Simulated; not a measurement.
# Mg2Cr4O8, PBE: a self-consistent calculation at fixed positions

Program: an electronic-structure code (development build), plane waves with its own PAW datasets. The cell matches entry 9006245 of the Crystallography Open Database, at 1.017 times its volume per atom.

## Input

Lengths are in Å, energies in eV and positions fractional. Keys for the starting density, mixing and convergence are left out.

```yaml
crystal:
  lattice:
    - [0.0, 4.190219, 4.190219]
    - [4.190219, 0.0, 4.190219]
    - [4.190219, 4.190219, 0.0]
  atoms:
    - { symbol: Mg, position: [0.125, 0.125, 0.125] }
    - { symbol: Mg, position: [0.875, 0.875, 0.875] }
    - { symbol: Cr, position: [0.5, 0.5, 0.5] }
    - { symbol: Cr, position: [0.0, 0.5, 0.5] }
    - { symbol: Cr, position: [0.5, 0.5, 0.0] }
    - { symbol: Cr, position: [0.5, 0.0, 0.5] }
    - { symbol: O, position: [0.2618, 0.2618, 0.2618] }
    - { symbol: O, position: [0.2854, 0.7382, 0.7382] }
    - { symbol: O, position: [0.2618, 0.2618, 0.7146] }
    - { symbol: O, position: [0.7382, 0.2854, 0.7382] }
    - { symbol: O, position: [0.7146, 0.2618, 0.2618] }
    - { symbol: O, position: [0.7382, 0.7382, 0.7382] }
    - { symbol: O, position: [0.2618, 0.7146, 0.2618] }
    - { symbol: O, position: [0.7382, 0.7382, 0.2854] }
kpoints:
  mp_grid: { grid: [4, 4, 4], shift: [0.0, 0.0, 0.0] }
magnetization:
  spin_polarized: false
scf:
  occupations: { method: fermi_dirac }
  lower_state_search: "off"
hamiltonian:
  pseudopotentials: { kind: paw }
  xc: pbe
basis:
  ecutwfc: 420
```

## Result

- Free energy: -21904.1890 eV per cell, -1564.5849 eV per atom (its zero depends on the PAW datasets)
- Energy extrapolated to zero smearing: -21903.8408 eV per cell
- Valence electrons: 124
- k-points at the start of the run: 8
- Spin: not polarised

Electrons near each atom are the smooth valence density's integral over a sphere (radii in Å: Mg 1.40, Cr 1.40, O 0.95). The spheres may overlap, only waves up to 11 Å⁻¹ are summed, and the values aren't ionic charges.

| Atom | Electrons |
|---|---|
| Mg 1 | 9.67 |
| Mg 2 | 9.67 |
| Cr 3 | 14.08 |
| Cr 4 | 14.08 |
| Cr 5 | 14.08 |
| Cr 6 | 14.08 |
| O 7 | 5.75 |
| O 8 | 5.75 |
| O 9 | 5.75 |
| O 10 | 5.75 |
| O 11 | 5.75 |
| O 12 | 5.75 |
| O 13 | 5.75 |
| O 14 | 5.75 |

Long-wave Fourier components of the smooth valence density, as its integral over the cell times exp(-iG·r), in electrons:

| h k l | d, Å | Re | Im |
|---|---|---|---|
| 0 0 1 | 4.838 | -16.2 | 0.00 |
| 0 1 0 | 4.838 | -16.2 | 0.00 |
| 1 0 0 | 4.838 | -16.2 | 0.00 |
| 1 1 1 | 4.838 | 16.2 | 0.00 |
| 0 1 -1 | 2.963 | 14.8 | 0.00 |
| 1 0 -1 | 2.963 | 14.8 | 0.00 |
| 1 1 2 | 2.963 | -14.8 | 0.00 |
| 1 2 1 | 2.963 | -14.8 | 0.00 |
| 1 -1 0 | 2.963 | 14.8 | 0.00 |
| 2 1 1 | 2.963 | -14.8 | 0.00 |
| 0 1 2 | 2.527 | -24.6 | 0.00 |
| 0 2 1 | 2.527 | -24.6 | 0.00 |
| 1 0 2 | 2.527 | -24.6 | 0.00 |
| 1 1 -1 | 2.527 | 24.6 | 0.00 |

This state isn't known to be the ground state.
